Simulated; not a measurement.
# Cr2Se2, PBE +U: a self-consistent calculation at fixed positions

Program: an electronic-structure code (development build), plane waves with its own PAW datasets. The cell is a known structure type with other elements put in, at an estimated volume. It was generated, and needn't be a real material.

## Input

Lengths are in Å, energies in eV and positions fractional. Keys for the starting density, mixing and convergence are left out.

```yaml
crystal:
  lattice:
    - [5.41137157, 2.70568579, 2.70568579]
    - [2.70568579, 5.41137157, 2.70568579]
    - [2.70568579, 2.70568579, 5.41137157]
  atoms:
    - { symbol: Cr, position: [0.0, 0.0, 0.0], spin: 4.0 }
    - { symbol: Cr, position: [0.5, 0.5, 0.5], spin: -4.0 }
    - { symbol: Se, position: [0.25, 0.25, 0.25] }
    - { symbol: Se, position: [0.75, 0.75, 0.75] }
kpoints:
  mp_grid: { grid: [6, 6, 6], shift: [0.0, 0.0, 0.0] }
magnetization:
  spin_polarized: true
scf:
  occupations: { method: fermi_dirac, width: 0.0262 }
hamiltonian:
  pseudopotentials: { kind: paw }
  xc: pbe
  hubbard:
    projectors: all-electron-ortho-atomic
    sites: [{ species: Cr, l: d, u_eff: 3.03 }]
basis:
  ecutwfc: 420
```

## Result

- Free energy: -17692.3986 eV per cell, -4423.0997 eV per atom (its zero depends on the PAW datasets)
- Energy extrapolated to zero smearing: -17692.3959 eV per cell
- Valence electrons: 60
- k-points at the start of the run: 112 (the crystal's symmetry wasn't imposed)
- Spin: collinear
- Total spin moment of the cell: about -8.0 μB

Electrons near each atom are the smooth valence density's integral over a sphere (radii in Å: Cr 1.40, Se 1.40). The spheres may overlap, only waves up to 11 Å⁻¹ are summed, and the values aren't ionic charges. The spin moments are the program's own, from other spheres that don't overlap.

| Atom | Electrons | Spin moment, μB |
|---|---|---|
| Cr 1 | 13.01 | -3.82 |
| Cr 2 | 13.01 | -3.82 |
| Se 3 | 15.13 | 0.23 |
| Se 4 | 15.13 | 0.23 |

Long-wave Fourier components of the smooth valence density, as the integral over the cell of the density times exp(-iG·r), in electrons:

| h k l | d, Å | Re | Im |
|---|---|---|---|
| 2 2 2 | 3.124 | -3.12 | 0.00 |
| 0 1 1 | 3.124 | -3.12 | 0.00 |
| 1 0 1 | 3.124 | -3.12 | 0.00 |
| 1 1 0 | 3.124 | -3.12 | 0.00 |
| 1 1 2 | 2.706 | 37.8 | 0.00 |
| 1 2 1 | 2.706 | 37.8 | 0.00 |
| 2 1 1 | 2.706 | 37.8 | 0.00 |
| 3 2 3 | 1.913 | 27.6 | 0.00 |
| 3 3 2 | 1.913 | 27.6 | 0.00 |
| 2 3 3 | 1.913 | 27.6 | 0.00 |
| 0 1 -1 | 1.913 | 27.6 | 0.00 |
| 1 0 -1 | 1.913 | 27.6 | 0.00 |
| 1 -1 0 | 1.913 | 27.6 | 0.00 |
| 3 3 4 | 1.632 | -1.95 | 0.00 |

This state isn't known to be the ground state.
